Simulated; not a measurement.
# V2C2F4, LDA with spin-orbit coupling: a self-consistent calculation at fixed positions

Program: an electronic-structure code (development build), plane waves with its own PAW datasets. The cell is a known structure type with other elements put in, at an estimated volume. It was generated, and needn't be a real material.

## Input

Lengths are in Å, energies in eV and positions fractional. Keys for the starting density, mixing and convergence are left out.

```yaml
crystal:
  lattice:
    - [6.66895601, 0.0, 0.0]
    - [-1.667239, 2.88774717, 0.0]
    - [0.0, -1.92516114, 4.58086559]
  atoms:
    - { symbol: V, position: [0.0, 0.0, 0.0], spin: 2, spin_axis: [0.0, -0.38744, 0.9219] }
    - { symbol: V, position: [0.5, 0.0, 0.0], spin: -2, spin_axis: [0.0, -0.38744, 0.9219] }
    - { symbol: C, position: [0.25, 0.0, 0.5] }
    - { symbol: C, position: [0.75, 0.0, 0.5] }
    - { symbol: F, position: [0.20875, 0.835, 0.2525] }
    - { symbol: F, position: [0.70875, 0.835, 0.2525] }
    - { symbol: F, position: [0.29125, 0.165, 0.7475] }
    - { symbol: F, position: [0.79125, 0.165, 0.7475] }
kpoints:
  mp_grid: { grid: [3, 7, 4], shift: [0.5, 0.0, 0.0] }
magnetization:
  noncollinear: true
  spin_orbit: true
scf:
  occupations: { method: fermi_dirac }
hamiltonian:
  pseudopotentials: { kind: paw_fr }
  xc: lda
basis:
  ecutwfc: 420
```

## Result

- Free energy: -9349.0522 eV per cell, -1168.6315 eV per atom (its zero depends on the PAW datasets)
- Energy extrapolated to zero smearing: -9348.9434 eV per cell
- Valence electrons: 62
- k-points at the start of the run: 43
- Spin: spinor wavefunctions
- Total spin moment of the cell: about (0.0, 0.0, 0.0) μB

Electrons near each atom are the smooth valence density's integral over a sphere (radii in Å: V 1.40, C 1.06, F 0.96). The spheres may overlap, only waves up to 11 Å⁻¹ are summed, and the values aren't ionic charges. The spin moments are the program's own, under a smooth weight round each atom that overlaps its neighbours', so an atom can show some of a neighbour's spin and they needn't add up to the total.

| Atom | Electrons | Spin moment (x, y, z), μB |
|---|---|---|
| V 1 | 12.11 | -0.01, -0.94, 2.35 |
| V 2 | 12.11 | 0.01, 0.94, -2.35 |
| C 3 | 6.95 | 0.00, 0.00, 0.00 |
| C 4 | 6.95 | 0.00, 0.00, 0.00 |
| F 5 | 7.16 | 0.00, -0.03, 0.08 |
| F 6 | 7.16 | 0.00, 0.03, -0.08 |
| F 7 | 7.16 | 0.00, 0.03, -0.08 |
| F 8 | 7.16 | 0.00, -0.03, 0.08 |

Long-wave Fourier components of the smooth valence density, as its integral over the cell times exp(-iG·r), in electrons:

| h k l | d, Å | Re | Im |
|---|---|---|---|
| 0 0 1 | 4.581 | 14.4 | 0.00 |
| 0 1 -1 | 2.826 | -5.32 | 0.00 |
| 2 0 0 | 2.826 | -5.34 | 0.00 |
| 2 -1 0 | 2.826 | -5.32 | 0.00 |
| 0 1 0 | 2.662 | 29.0 | 0.00 |
| 2 0 -1 | 2.662 | 29.0 | 0.00 |
| 2 -1 1 | 2.662 | 29.0 | 0.00 |
| 0 0 2 | 2.290 | -0.47 | 0.00 |
| 0 1 -2 | 2.211 | 7.62 | 0.00 |
| 2 0 1 | 2.211 | 7.59 | 0.00 |
| 2 -1 -1 | 2.211 | 7.62 | 0.00 |
| 0 1 1 | 1.991 | 22.8 | 0.00 |
| 2 0 -2 | 1.991 | 22.8 | 0.00 |
| 2 -1 2 | 1.991 | 22.8 | 0.00 |

This state isn't known to be the ground state.
